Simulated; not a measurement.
# CrB4, a composed functional: a self-consistent calculation at fixed positions

Program: an electronic-structure code (development build), plane waves with its own PAW datasets. The cell matches entry 1511720 of the Crystallography Open Database, at 1.016 times its volume per atom.

## Input

Lengths are in Å, energies in eV and positions fractional. Keys for the starting density, mixing and convergence are left out.

```yaml
crystal:
  lattice:
    - [-2.3850481, 2.75365695, 1.44080212]
    - [2.3850481, -2.75365695, 1.44080212]
    - [2.3850481, 2.75365695, -1.44080212]
  atoms:
    - { symbol: Cr, position: [0.0, 0.0, 0.0], spin: 3.0 }
    - { symbol: B, position: [0.3455, 0.1751, 0.5206] }
    - { symbol: B, position: [0.6545, 0.8249, 0.4794] }
    - { symbol: B, position: [0.6545, 0.1751, 0.8296] }
    - { symbol: B, position: [0.3455, 0.8249, 0.1704] }
kpoints:
  mp_grid: { grid: [7, 7, 5], shift: [0, 0, 0] }
magnetization:
  spin_polarized: true
scf:
  occupations: { method: fermi_dirac }
hamiltonian:
  pseudopotentials: { kind: paw }
  xc: { preset: r2scan0, exx: 0.284 }
basis:
  ecutwfc: 500
```

## Result

- Free energy: -4006.3634 eV per cell, -801.2727 eV per atom (its zero depends on the PAW datasets)
- Energy extrapolated to zero smearing: -4006.3626 eV per cell
- Valence electrons: 26
- k-points at the start of the run: 123
- Spin: collinear, with every site's spin moment under 0.01 μB

Electrons near each atom are the smooth valence density's integral over a sphere (radii in Å: Cr 1.40, B 1.15). The spheres may overlap, only waves up to 11 Å⁻¹ are summed, and the values aren't ionic charges.

| Atom | Electrons |
|---|---|
| Cr 1 | 14.55 |
| B 2 | 3.42 |
| B 3 | 3.42 |
| B 4 | 3.41 |
| B 5 | 3.41 |

Long-wave Fourier components of the smooth valence density, as its integral over the cell times exp(-iG·r), in electrons:

| h k l | d, Å | Re | Im |
|---|---|---|---|
| 0 0 1 | 3.606 | 8.71 | 0.00 |
| 1 -1 0 | 3.606 | 8.71 | 0.00 |
| 1 -1 1 | 2.754 | 7.07 | 0.00 |
| 0 1 -1 | 2.553 | 6.03 | 0.00 |
| 1 0 0 | 2.553 | 6.03 | 0.00 |
| 0 1 0 | 2.466 | 9.92 | 0.00 |
| 1 0 -1 | 2.466 | 9.92 | 0.00 |
| 1 -1 -1 | 2.385 | 5.76 | 0.00 |
| 0 1 -2 | 1.837 | 5.59 | 0.00 |
| 1 0 1 | 1.837 | 5.59 | 0.00 |
| 1 -2 1 | 1.837 | 5.59 | 0.00 |
| 2 -1 0 | 1.837 | 5.59 | 0.00 |
| 0 0 2 | 1.803 | 5.78 | 0.00 |
| 2 -2 0 | 1.803 | 5.78 | 0.00 |

This state isn't known to be the ground state.
